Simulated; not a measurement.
# Pa8, a composed functional: a self-consistent calculation at fixed positions

Program: an electronic-structure code (development build), plane waves with its own PAW datasets. The cell is strained, with displaced atoms. It was generated, and needn't be a real material.

## Input

Lengths are in Å, energies in eV and positions fractional. Keys for the starting density, mixing and convergence are left out.

```yaml
crystal:
  lattice:
    - [-1.94604, 1.958174, 4.809385]
    - [3.927054, -3.943765, 3.231515]
    - [1.957131, 5.895543, 1.599109]
  atoms:
    - { symbol: Pa, position: [0.002299, 0.998936, 0.999398] }
    - { symbol: Pa, position: [0.492896, 0.9933, 0.48947] }
    - { symbol: Pa, position: [0.99203, 0.503309, 0.004768] }
    - { symbol: Pa, position: [0.493565, 0.498819, 0.499407] }
    - { symbol: Pa, position: [0.48827, 0.250105, 0.007276] }
    - { symbol: Pa, position: [0.014091, 0.246479, 0.500598] }
    - { symbol: Pa, position: [0.498786, 0.74564, 0.994532] }
    - { symbol: Pa, position: [0.011756, 0.750554, 0.496466] }
kpoints:
  mp_grid: { grid: [4, 3, 3], shift: [0.0, 0.5, 0.0] }
magnetization:
  spin_polarized: false
scf:
  occupations: { method: fermi_dirac }
  lower_state_search: "off"
hamiltonian:
  pseudopotentials: { kind: paw }
  xc: { exchange: { slater: 0.29, pbe: 0.71 }, correlation: lyp }
basis:
  ecutwfc: 420
```

## Result

- Free energy: -107919.7158 eV per cell, -13489.9645 eV per atom (its zero depends on the PAW datasets)
- Energy extrapolated to zero smearing: -107919.3447 eV per cell
- Valence electrons: 104
- k-points at the start of the run: 19
- Spin: not polarised

Electrons near each atom are the smooth valence density's integral over a sphere (radii in Å: Pa 1.40). The spheres may overlap, only waves up to 11 Å⁻¹ are summed, and the values aren't ionic charges.

| Atom | Electrons |
|---|---|
| Pa 1 | 10.05 |
| Pa 2 | 10.07 |
| Pa 3 | 10.06 |
| Pa 4 | 10.07 |
| Pa 5 | 10.05 |
| Pa 6 | 10.07 |
| Pa 7 | 10.07 |
| Pa 8 | 10.07 |

Long-wave Fourier components of the smooth valence density, as its integral over the cell times exp(-iG·r), in electrons:

| h k l | d, Å | Re | Im |
|---|---|---|---|
| 0 1 0 | 6.175 | -0.03 | 0.63 |
| 0 0 1 | 5.545 | 0.00 | -1.21 |
| 1 0 1 | 4.966 | -0.01 | 2.13 |
| 1 0 0 | 4.954 | -0.03 | -2.62 |
| 0 1 -1 | 4.863 | 0.01 | 0.20 |
| 1 1 0 | 4.137 | -0.19 | -0.61 |
| 1 -1 1 | 4.121 | -0.40 | -0.15 |
| 1 1 1 | 3.659 | 0.31 | 0.65 |
| 0 1 1 | 3.646 | -0.66 | -0.24 |
| 1 -1 0 | 3.638 | 0.89 | -0.41 |
| 0 2 -1 | 3.093 | 0.00 | -0.39 |
| 0 2 0 | 3.087 | -0.01 | -0.10 |
| 1 0 2 | 3.080 | 0.08 | -2.13 |
| 1 0 -1 | 3.072 | 0.06 | 0.83 |

This state isn't known to be the ground state.
